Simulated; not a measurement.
# SnGeSc3, a composed functional: a self-consistent calculation at fixed positions

Program: an electronic-structure code (development build), plane waves with its own PAW datasets. The cell is a known structure type with other elements put in, then strained and with its atoms displaced. It was generated, and needn't be a real material.

## Input

Lengths are in Å, energies in eV and positions fractional. Keys for the starting density, mixing and convergence are left out.

```yaml
crystal:
  lattice:
    - [4.663599, 0.094047, 0.060498]
    - [0.094047, 4.88309, 0.20743]
    - [0.060498, 0.20743, 4.715549]
  atoms:
    - { symbol: Sn, position: [0.96183, 0.976127, 0.975887] }
    - { symbol: Ge, position: [0.502687, 0.478112, 0.496454] }
    - { symbol: Sc, position: [0.995054, 0.451684, 0.486383] }
    - { symbol: Sc, position: [0.52098, 0.926915, 0.476452] }
    - { symbol: Sc, position: [0.473945, 0.48453, 0.033247] }
kpoints:
  mp_grid: { grid: [2, 2, 2], shift: [0, 0, 0] }
magnetization:
  spin_polarized: false
scf:
  occupations: { method: methfessel_paxton, width: 0.0462 }
hamiltonian:
  pseudopotentials: { kind: paw }
  xc:
    exchange: pbe
    correlation: pbe
    exx: { coeff: 0.362, omega: 0.248 }
basis:
  ecutwfc: 420
```

## Result

The hybrid ran on the mesh above. Its free energy and density were then corrected to a 4×4×4 mesh, by adding the change that a PBE run showed between the two meshes.

- Free energy: -16734.8742 eV per cell, -3346.9748 eV per atom (its zero depends on the PAW datasets)
- Valence electrons: 61
- k-points at the start of the run: 8
- Spin: not polarised

Electrons near each atom are the smooth valence density's integral over a sphere (radii in Å: Sn 1.40, Ge 1.40, Sc 1.40). The spheres may overlap, only waves up to 11 Å⁻¹ are summed, and the values aren't ionic charges.

| Atom | Electrons |
|---|---|
| Sn 1 | 12.23 |
| Ge 2 | 14.15 |
| Sc 3 | 9.75 |
| Sc 4 | 9.71 |
| Sc 5 | 9.77 |

Long-wave Fourier components of the smooth valence density, as its integral over the cell times exp(-iG·r), in electrons:

| h k l | d, Å | Re | Im |
|---|---|---|---|
| 0 1 0 | 4.867 | -9.99 | 0.43 |
| 0 0 1 | 4.702 | -9.63 | -2.37 |
| 1 0 0 | 4.660 | -9.52 | 2.81 |
| 0 1 1 | 3.536 | 13.2 | 3.95 |
| 1 1 0 | 3.431 | 12.5 | 1.97 |
| 1 0 1 | 3.349 | 12.0 | 3.15 |
| 1 -1 0 | 3.304 | 13.7 | 5.29 |
| 1 0 -1 | 3.272 | 12.6 | -3.62 |
| 0 1 -1 | 3.245 | 12.8 | -1.50 |
| 1 1 1 | 2.880 | 14.2 | 8.22 |
| 1 -1 -1 | 2.758 | 13.7 | -3.20 |
| 1 1 -1 | 2.675 | 14.0 | 5.83 |
| 1 -1 1 | 2.652 | 14.1 | -1.36 |
| 0 2 0 | 2.433 | 26.9 | 12.1 |

This state isn't known to be the ground state.
